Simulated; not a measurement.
# RbO2Yb, PBE: a self-consistent calculation at fixed positions

Program: an electronic-structure code (development build), plane waves with its own PAW datasets. The cell matches entry 1528052 of the Crystallography Open Database, at 1.031 times its volume per atom.

## Input

Lengths are in Å, energies in eV and positions fractional. Keys for the starting density, mixing and convergence are left out.

```yaml
crystal:
  lattice:
    - [1.722324, 2.983146, 0.0]
    - [-1.722324, 2.983146, 0.0]
    - [0.0, -1.988764, 6.478494]
  atoms:
    - { symbol: Rb, position: [0.0, 0.0, 0.0] }
    - { symbol: O, position: [0.223, 0.223, 0.669] }
    - { symbol: O, position: [0.777, 0.777, 0.331] }
    - { symbol: Yb, position: [0.5, 0.5, 0.5] }
kpoints:
  mp_grid: { grid: [6, 6, 3], shift: [0.5, 0.5, 0.5] }
magnetization:
  spin_polarized: false
scf:
  occupations: { method: fermi_dirac }
  lower_state_search: "off"
hamiltonian:
  pseudopotentials: { kind: paw }
  xc: pbe
basis:
  ecutwfc: 420
```

## Result

- Free energy: -18201.4829 eV per cell, -4550.3707 eV per atom (its zero depends on the PAW datasets)
- Energy extrapolated to zero smearing: -18201.3662 eV per cell
- Valence electrons: 45
- k-points at the start of the run: 33
- Spin: not polarised

Electrons near each atom are the smooth valence density's integral over a sphere (radii in Å: Rb 1.40, O 0.95, Yb 1.40). The spheres may overlap, only waves up to 11 Å⁻¹ are summed, and the values aren't ionic charges.

| Atom | Electrons |
|---|---|
| Rb 1 | 7.52 |
| O 2 | 5.66 |
| O 3 | 5.66 |
| Yb 4 | 22.21 |

Long-wave Fourier components of the smooth valence density, as the integral over the cell of the density times exp(-iG·r), in electrons:

| h k l | d, Å | Re | Im |
|---|---|---|---|
| 0 0 1 | 6.479 | -20.0 | 0.00 |
| 0 0 2 | 3.239 | 16.5 | 0.00 |
| 0 1 0 | 2.949 | -10.5 | 0.00 |
| 1 1 -1 | 2.949 | -10.5 | 0.00 |
| 1 0 0 | 2.949 | -10.5 | 0.00 |
| 0 1 -1 | 2.852 | 11.4 | 0.00 |
| 1 1 0 | 2.852 | 11.4 | 0.00 |
| 1 0 -1 | 2.852 | 11.4 | 0.00 |
| 0 1 1 | 2.542 | 24.2 | 0.00 |
| 1 1 -2 | 2.542 | 24.2 | 0.00 |
| 1 0 1 | 2.542 | 24.2 | 0.00 |
| 0 1 -2 | 2.367 | -5.50 | 0.00 |
| 1 0 -2 | 2.367 | -5.50 | 0.00 |
| 1 1 1 | 2.367 | -5.50 | 0.00 |

This state isn't known to be the ground state.
